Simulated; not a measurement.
# Ru2Li2Sn8, r2SCAN: a self-consistent calculation at fixed positions

Program: an electronic-structure code (development build), plane waves with its own PAW datasets. The cell is a known structure type with other elements put in, at an estimated volume. It was generated, and needn't be a real material.

## Input

Lengths are in Å, energies in eV and positions fractional. Keys for the starting density, mixing and convergence are left out.

```yaml
crystal:
  lattice:
    - [0.0, 6.644812, 0.0]
    - [6.644812, 0.0, 0.0]
    - [3.322406, 3.322406, -5.719269]
  atoms:
    - { symbol: Ru, position: [0.25, 0.25, 0.5] }
    - { symbol: Ru, position: [0.75, 0.75, 0.5] }
    - { symbol: Li, position: [0.0, 0.0, 0.0] }
    - { symbol: Li, position: [0.5, 0.5, 0.0] }
    - { symbol: Sn, position: [0.7095, 0.5245, 0.266] }
    - { symbol: Sn, position: [0.5245, 0.0245, 0.266] }
    - { symbol: Sn, position: [0.0245, 0.2095, 0.266] }
    - { symbol: Sn, position: [0.2095, 0.7095, 0.266] }
    - { symbol: Sn, position: [0.7905, 0.2905, 0.734] }
    - { symbol: Sn, position: [0.9755, 0.7905, 0.734] }
    - { symbol: Sn, position: [0.4755, 0.9755, 0.734] }
    - { symbol: Sn, position: [0.2905, 0.4755, 0.734] }
kpoints:
  mp_grid: { grid: [3, 3, 3], shift: [0.0, 0.0, 0.0] }
magnetization:
  spin_polarized: false
scf:
  occupations: { method: fermi_dirac }
  lower_state_search: "off"
hamiltonian:
  pseudopotentials: { kind: paw }
  xc: r2scan
basis:
  ecutwfc: 500
```

## Result

- Free energy: -60503.3955 eV per cell, -5041.9496 eV per atom (its zero depends on the PAW datasets)
- Energy extrapolated to zero smearing: -60503.3146 eV per cell
- Valence electrons: 150
- k-points at the start of the run: 6
- Spin: not polarised

Electrons near each atom are the smooth valence density's integral over a sphere (radii in Å: Ru 1.40, Li 1.40, Sn 1.40). The spheres may overlap, only waves up to 11 Å⁻¹ are summed, and the values aren't ionic charges.

| Atom | Electrons |
|---|---|
| Ru 1 | 15.12 |
| Ru 2 | 15.12 |
| Li 3 | 2.82 |
| Li 4 | 2.82 |
| Sn 5 | 12.26 |
| Sn 6 | 12.26 |
| Sn 7 | 12.26 |
| Sn 8 | 12.26 |
| Sn 9 | 12.26 |
| Sn 10 | 12.26 |
| Sn 11 | 12.26 |
| Sn 12 | 12.26 |

Long-wave Fourier components of the smooth valence density, as its integral over the cell times exp(-iG·r), in electrons:

| h k l | d, Å | Re | Im |
|---|---|---|---|
| 0 0 1 | 5.719 | -32.2 | 0.00 |
| 1 1 1 | 4.699 | 4.32 | 0.00 |
| 1 -1 0 | 4.699 | 4.32 | 0.00 |
| 1 1 0 | 3.631 | -16.2 | 0.00 |
| 1 1 2 | 3.631 | -16.2 | 0.00 |
| 1 -1 1 | 3.631 | -16.2 | 0.00 |
| 1 -1 -1 | 3.631 | -16.2 | 0.00 |
| 0 2 1 | 3.322 | -2.89 | 0.00 |
| 2 0 1 | 3.322 | -2.89 | 0.00 |
| 1 2 1 | 2.876 | 32.3 | 0.00 |
| 1 2 2 | 2.876 | 32.3 | 0.00 |
| 1 -2 0 | 2.876 | -32.3 | 0.00 |
| 1 -2 -1 | 2.876 | -32.3 | 0.00 |
| 2 1 1 | 2.876 | -32.3 | 0.00 |

This state isn't known to be the ground state.
